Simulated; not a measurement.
# S8TaCs3, PBEsol with spin-orbit coupling: a self-consistent calculation at fixed positions

Program: an electronic-structure code (development build), plane waves with its own PAW datasets. The cell is a known structure type with other elements put in, then strained and with its atoms displaced. It was generated, and needn't be a real material.

## Input

Lengths are in Å, energies in eV and positions fractional. Keys for the starting density, mixing and convergence are left out.

```yaml
crystal:
  lattice:
    - [-4.172903, 4.203852, 4.856232]
    - [4.121498, -4.15476, 4.768313]
    - [4.189911, 4.171769, -4.813284]
  atoms:
    - { symbol: S, position: [0.336803, 0.344099, 0.266411] }
    - { symbol: S, position: [0.67383, 0.946223, 0.012891] }
    - { symbol: S, position: [0.07024, 0.068102, 0.733024] }
    - { symbol: S, position: [0.929686, 0.661508, 0.997323] }
    - { symbol: Ta, position: [0.00697, 0.998674, 0.004772] }
    - { symbol: Cs, position: [0.503839, 0.508225, 0.012885] }
    - { symbol: S, position: [0.263369, 0.277982, 0.43278] }
    - { symbol: S, position: [0.727496, 0.160955, 0.990161] }
    - { symbol: S, position: [0.847044, 0.843208, 0.574518] }
    - { symbol: S, position: [0.153126, 0.718782, 0.999356] }
    - { symbol: Cs, position: [0.741687, 0.256758, 0.495576] }
    - { symbol: Cs, position: [0.252, 0.752519, 0.507899] }
kpoints:
  mp_grid: { grid: [3, 3, 3], shift: [0.0, 0.0, 0.5] }
magnetization:
  noncollinear: true
  spin_orbit: true
scf:
  occupations: { method: gaussian, width: 0.012 }
hamiltonian:
  pseudopotentials: { kind: paw_fr }
  xc: pbesol
basis:
  ecutwfc: 420
```

## Result

- Free energy: -33678.5925 eV per cell, -2806.5494 eV per atom (its zero depends on the PAW datasets)
- Energy extrapolated to zero smearing: -33678.5925 eV per cell
- Valence electrons: 88
- k-points at the start of the run: 14
- Spin: spinor wavefunctions, with every site's spin moment under 0.01 μB

Electrons near each atom are the smooth valence density's integral over a sphere (radii in Å: S 1.32, Ta 1.40, Cs 1.40). The spheres may overlap, only waves up to 11 Å⁻¹ are summed, and the values aren't ionic charges.

| Atom | Electrons |
|---|---|
| S 1 | 5.96 |
| S 2 | 6.13 |
| S 3 | 6.15 |
| S 4 | 6.19 |
| Ta 5 | 11.18 |
| Cs 6 | 6.71 |
| S 7 | 5.88 |
| S 8 | 6.05 |
| S 9 | 6.08 |
| S 10 | 6.10 |
| Cs 11 | 6.71 |
| Cs 12 | 6.71 |

Long-wave Fourier components of the smooth valence density, as its integral over the cell times exp(-iG·r), in electrons:

| h k l | d, Å | Re | Im |
|---|---|---|---|
| 1 0 0 | 6.350 | 12.3 | -0.18 |
| 1 0 -1 | 6.324 | 11.9 | -0.33 |
| 0 1 -1 | 6.286 | 12.3 | -0.46 |
| 0 1 0 | 6.257 | 11.2 | 0.03 |
| 0 0 1 | 5.912 | 13.6 | -0.49 |
| 1 -1 0 | 5.887 | 13.3 | -0.51 |
| 1 1 -1 | 4.812 | 2.69 | 0.52 |
| 1 -1 1 | 4.188 | 8.17 | -0.88 |
| 1 -1 -1 | 4.155 | 6.73 | 0.69 |
| 2 0 -1 | 3.753 | 16.3 | -12.5 |
| 1 1 -2 | 3.733 | 15.8 | 13.3 |
| 1 1 0 | 3.731 | 16.5 | 13.0 |
| 0 2 -1 | 3.699 | 15.8 | -13.4 |
| 2 -1 0 | 3.497 | 2.34 | -12.0 |

This state isn't known to be the ground state.
